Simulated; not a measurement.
# Nb2MnBa3O9, LDA: a self-consistent calculation at fixed positions

Program: an electronic-structure code (development build), plane waves with its own PAW datasets. The cell is a slab in vacuum. It was generated, and needn't be a real material.

## Input

Lengths are in Å, energies in eV and positions fractional. Keys for the starting density, mixing and convergence are left out.

```yaml
crystal:
  lattice:
    - [5.918414, 0.0, 0.0]
    - [2.922903, 5.030974, 0.0]
    - [0.0, 0.0, 22.98885335]
  atoms:
    - { symbol: Nb, position: [0.313188, 0.350017, 0.42924093], spin: 4.0 }
    - { symbol: Nb, position: [0.729868, 0.618577, 0.63025559], spin: -4.0 }
    - { symbol: Mn, position: [0.03607, 0.992283, 0.5285663], spin: -3.0 }
    - { symbol: Ba, position: [0.994984, 0.997213, 0.36974441], spin: 0.6 }
    - { symbol: Ba, position: [0.372493, 0.308534, 0.58534637], spin: 0.6 }
    - { symbol: Ba, position: [0.692609, 0.675086, 0.48387629], spin: 0.6 }
    - { symbol: O, position: [0.485363, 0.509426, 0.38581171], spin: 0.6 }
    - { symbol: O, position: [0.005585, 0.513471, 0.37354475], spin: 0.6 }
    - { symbol: O, position: [0.493716, 0.006241, 0.38460604], spin: 0.6 }
    - { symbol: O, position: [0.195282, 0.163123, 0.47537441], spin: 0.6 }
    - { symbol: O, position: [0.622213, 0.191661, 0.47565452], spin: 0.6 }
    - { symbol: O, position: [0.182839, 0.642299, 0.47558016], spin: 0.6 }
    - { symbol: O, position: [0.383891, 0.796272, 0.58180883], spin: 0.6 }
    - { symbol: O, position: [0.809449, 0.835903, 0.58424325], spin: 0.6 }
    - { symbol: O, position: [0.884696, 0.315807, 0.58635078], spin: 0.6 }
kpoints:
  mp_grid: { grid: [4, 4, 1], shift: [0.5, 0.0, 0.0] }
magnetization:
  spin_polarized: true
scf:
  occupations: { method: fermi_dirac }
  lower_state_search: "off"
hamiltonian:
  pseudopotentials: { kind: paw }
  xc: lda
efield:
  axis: 3
  dipole_correction: true
  amplitude: -0.164
basis:
  ecutwfc: 420
```

## Result

- Free energy: -35068.4103 eV per cell, -2337.8940 eV per atom (its zero depends on the PAW datasets)
- Valence electrons: 125
- Spin: collinear
- Total spin moment of the cell: about -4.9 μB

Electrons near each atom are the smooth valence density's integral over a sphere (radii in Å: Nb 1.40, Mn 1.40, Ba 1.40, O 0.95). The spheres may overlap, only waves up to 11 Å⁻¹ are summed, and the values aren't ionic charges. The spin moments are the program's own, from other spheres that don't overlap.

| Atom | Electrons | Spin moment, μB |
|---|---|---|
| Nb 1 | 12.69 | -0.02 |
| Nb 2 | 11.90 | -0.35 |
| Mn 3 | 14.17 | -3.68 |
| Ba 4 | 7.29 | 0.00 |
| Ba 5 | 7.35 | -0.01 |
| Ba 6 | 7.39 | 0.00 |
| O 7 | 5.53 | 0.33 |
| O 8 | 5.50 | 0.28 |
| O 9 | 5.50 | 0.39 |
| O 10 | 5.71 | -0.04 |
| O 11 | 5.66 | -0.01 |
| O 12 | 5.74 | -0.01 |
| O 13 | 5.57 | -0.04 |
| O 14 | 5.65 | -0.01 |
| O 15 | 5.69 | 0.01 |

Long-wave Fourier components of the smooth valence density, as its integral over the cell times exp(-iG·r), in electrons:

| h k l | d, Å | Re | Im |
|---|---|---|---|
| 0 0 1 | 22.989 | -106 | -2.55 |
| 0 0 2 | 11.494 | 60.3 | 2.97 |
| 0 0 3 | 7.663 | -11.7 | -0.46 |
| 0 0 4 | 5.747 | -18.4 | -3.29 |
| 1 0 0 | 5.117 | 3.60 | -2.66 |
| 1 1 0 | 5.085 | -2.72 | 0.07 |
| 0 1 0 | 5.031 | -1.17 | -0.60 |
| 1 0 1 | 4.995 | -15.1 | 5.60 |
| 1 0 -1 | 4.995 | 8.00 | 3.87 |
| 1 1 1 | 4.965 | 11.5 | -2.48 |
| 1 1 -1 | 4.965 | -10.5 | -0.44 |
| 0 1 1 | 4.915 | -8.78 | 0.86 |
| 0 1 -1 | 4.915 | 6.20 | 3.03 |
| 1 0 2 | 4.675 | 21.2 | -12.9 |

This state isn't known to be the ground state.
